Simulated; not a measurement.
# S6Si2Cd2, a composed functional: a self-consistent calculation at fixed positions

Program: an electronic-structure code (development build), plane waves with its own PAW datasets. The cell is a known structure type with other elements put in, at an estimated volume. It was generated, and needn't be a real material.

## Input

Lengths are in Å, energies in eV and positions fractional. Keys for the starting density, mixing and convergence are left out.

```yaml
crystal:
  lattice:
    - [0.0, 6.662362, 0.0]
    - [3.833855, -3.331181, 4.359246]
    - [3.833855, 3.331181, -4.359246]
  atoms:
    - { symbol: S, position: [0.5, 0.3051, 0.3051] }
    - { symbol: S, position: [0.5, 0.6949, 0.6949] }
    - { symbol: Si, position: [0.3372, 0.3372, 0.6628] }
    - { symbol: Si, position: [0.6628, 0.6628, 0.3372] }
    - { symbol: Cd, position: [0.0, 0.7351, 0.7351] }
    - { symbol: Cd, position: [0.0, 0.2649, 0.2649] }
    - { symbol: S, position: [0.4647, 0.222, 0.778] }
    - { symbol: S, position: [0.9793, 0.222, 0.778] }
    - { symbol: S, position: [0.5353, 0.778, 0.222] }
    - { symbol: S, position: [0.0207, 0.778, 0.222] }
kpoints:
  mp_grid: { grid: [4, 3, 3], shift: [0.5, 0.0, 0.0] }
magnetization:
  spin_polarized: false
scf:
  occupations: { method: fermi_dirac }
  lower_state_search: "off"
hamiltonian:
  pseudopotentials: { kind: paw }
  xc: { exchange: r2scan, correlation: pbe }
basis:
  ecutwfc: 500
```

## Result

- Free energy: -23250.8469 eV per cell, -2325.0847 eV per atom (its zero depends on the PAW datasets)
- Energy extrapolated to zero smearing: -23250.8030 eV per cell
- Valence electrons: 84
- k-points at the start of the run: 12
- Spin: not polarised

Electrons near each atom are the smooth valence density's integral over a sphere (radii in Å: S 1.32, Si 1.40, Cd 1.40). The spheres may overlap, only waves up to 11 Å⁻¹ are summed, and the values aren't ionic charges.

| Atom | Electrons |
|---|---|
| S 1 | 5.72 |
| S 2 | 5.72 |
| Si 3 | 5.15 |
| Si 4 | 5.15 |
| Cd 5 | 18.25 |
| Cd 6 | 18.25 |
| S 7 | 5.54 |
| S 8 | 5.54 |
| S 9 | 5.54 |
| S 10 | 5.54 |

Long-wave Fourier components of the smooth valence density, as its integral over the cell times exp(-iG·r), in electrons:

| h k l | d, Å | Re | Im |
|---|---|---|---|
| 0 0 1 | 5.758 | -5.95 | 0.00 |
| 0 1 0 | 5.758 | -5.95 | 0.00 |
| 1 0 0 | 5.294 | 22.3 | 0.00 |
| 1 -1 1 | 5.294 | 22.3 | 0.00 |
| 1 0 1 | 5.029 | 5.73 | 0.00 |
| 1 -1 0 | 5.029 | 5.73 | 0.00 |
| 0 1 -1 | 4.359 | 22.9 | 0.00 |
| 0 1 1 | 3.834 | -17.4 | 0.00 |
| 2 -1 1 | 3.331 | 24.6 | 0.00 |
| 1 0 -1 | 3.294 | -2.32 | 0.00 |
| 1 1 0 | 3.294 | -2.32 | 0.00 |
| 1 -2 1 | 3.294 | -2.32 | 0.00 |
| 1 -1 2 | 3.294 | -2.32 | 0.00 |
| 1 0 2 | 3.105 | -23.7 | 0.00 |

This state isn't known to be the ground state.
